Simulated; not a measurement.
# Sn8Ru2Mo2, PBE: a self-consistent calculation at fixed positions

Program: an electronic-structure code (development build), plane waves with its own PAW datasets. The cell is a known structure type with other elements put in, then strained and with its atoms displaced. It was generated, and needn't be a real material.

## Input

Lengths are in Å, energies in eV and positions fractional. Keys for the starting density, mixing and convergence are left out.

```yaml
crystal:
  lattice:
    - [0.072946, 6.62247, 0.094404]
    - [6.593905, 0.072946, 0.011826]
    - [3.323458, 3.268138, -5.666932]
  atoms:
    - { symbol: Sn, position: [0.706869, 0.512511, 0.258856] }
    - { symbol: Sn, position: [0.544193, 0.017424, 0.267986] }
    - { symbol: Sn, position: [0.025933, 0.209413, 0.271329] }
    - { symbol: Sn, position: [0.194832, 0.704489, 0.277181] }
    - { symbol: Sn, position: [0.800471, 0.310768, 0.734937] }
    - { symbol: Sn, position: [0.989362, 0.802155, 0.716365] }
    - { symbol: Sn, position: [0.48133, 0.978366, 0.74053] }
    - { symbol: Sn, position: [0.295272, 0.457577, 0.716041] }
    - { symbol: Ru, position: [0.244084, 0.237934, 0.510279] }
    - { symbol: Ru, position: [0.741841, 0.748455, 0.515586] }
    - { symbol: Mo, position: [0.001038, 0.998193, 0.992249] }
    - { symbol: Mo, position: [0.511181, 0.499124, 0.997707] }
kpoints:
  mp_grid: { grid: [3, 3, 3], shift: [0.5, 0.5, 0.0] }
magnetization:
  spin_polarized: false
scf:
  occupations: { method: fermi_dirac }
  lower_state_search: "off"
hamiltonian:
  pseudopotentials: { kind: paw }
  xc: pbe
basis:
  ecutwfc: 420
```

## Result

- Free energy: -69861.5285 eV per cell, -5821.7940 eV per atom (its zero depends on the PAW datasets)
- Energy extrapolated to zero smearing: -69861.3512 eV per cell
- Valence electrons: 172
- k-points at the start of the run: 14
- Spin: not polarised

Electrons near each atom are the smooth valence density's integral over a sphere (radii in Å: Sn 1.40, Ru 1.40, Mo 1.40). The spheres may overlap, only waves up to 11 Å⁻¹ are summed, and the values aren't ionic charges.

| Atom | Electrons |
|---|---|
| Sn 1 | 12.32 |
| Sn 2 | 12.33 |
| Sn 3 | 12.30 |
| Sn 4 | 12.31 |
| Sn 5 | 12.38 |
| Sn 6 | 12.35 |
| Sn 7 | 12.32 |
| Sn 8 | 12.33 |
| Ru 9 | 15.27 |
| Ru 10 | 15.23 |
| Mo 11 | 12.61 |
| Mo 12 | 12.58 |

Long-wave Fourier components of the smooth valence density, as its integral over the cell times exp(-iG·r), in electrons:

| h k l | d, Å | Re | Im |
|---|---|---|---|
| 1 0 0 | 5.800 | 1.40 | 1.64 |
| 0 1 0 | 5.719 | 0.25 | -1.63 |
| 0 0 1 | 5.718 | -16.3 | 2.76 |
| 0 1 1 | 5.704 | 0.34 | -0.22 |
| 1 0 1 | 5.660 | -0.20 | 2.73 |
| 1 1 1 | 4.723 | 23.8 | -4.01 |
| 1 -1 0 | 4.621 | 21.8 | -1.36 |
| 1 1 0 | 3.682 | -1.82 | -1.98 |
| 1 -1 -1 | 3.625 | -4.28 | -4.98 |
| 1 1 2 | 3.603 | 1.22 | 2.92 |
| 1 -1 1 | 3.564 | -0.76 | 1.99 |
| 1 0 -1 | 3.344 | -2.84 | 2.76 |
| 2 0 1 | 3.310 | 6.99 | 0.86 |
| 0 1 -1 | 3.305 | -0.39 | -1.32 |

This state isn't known to be the ground state.
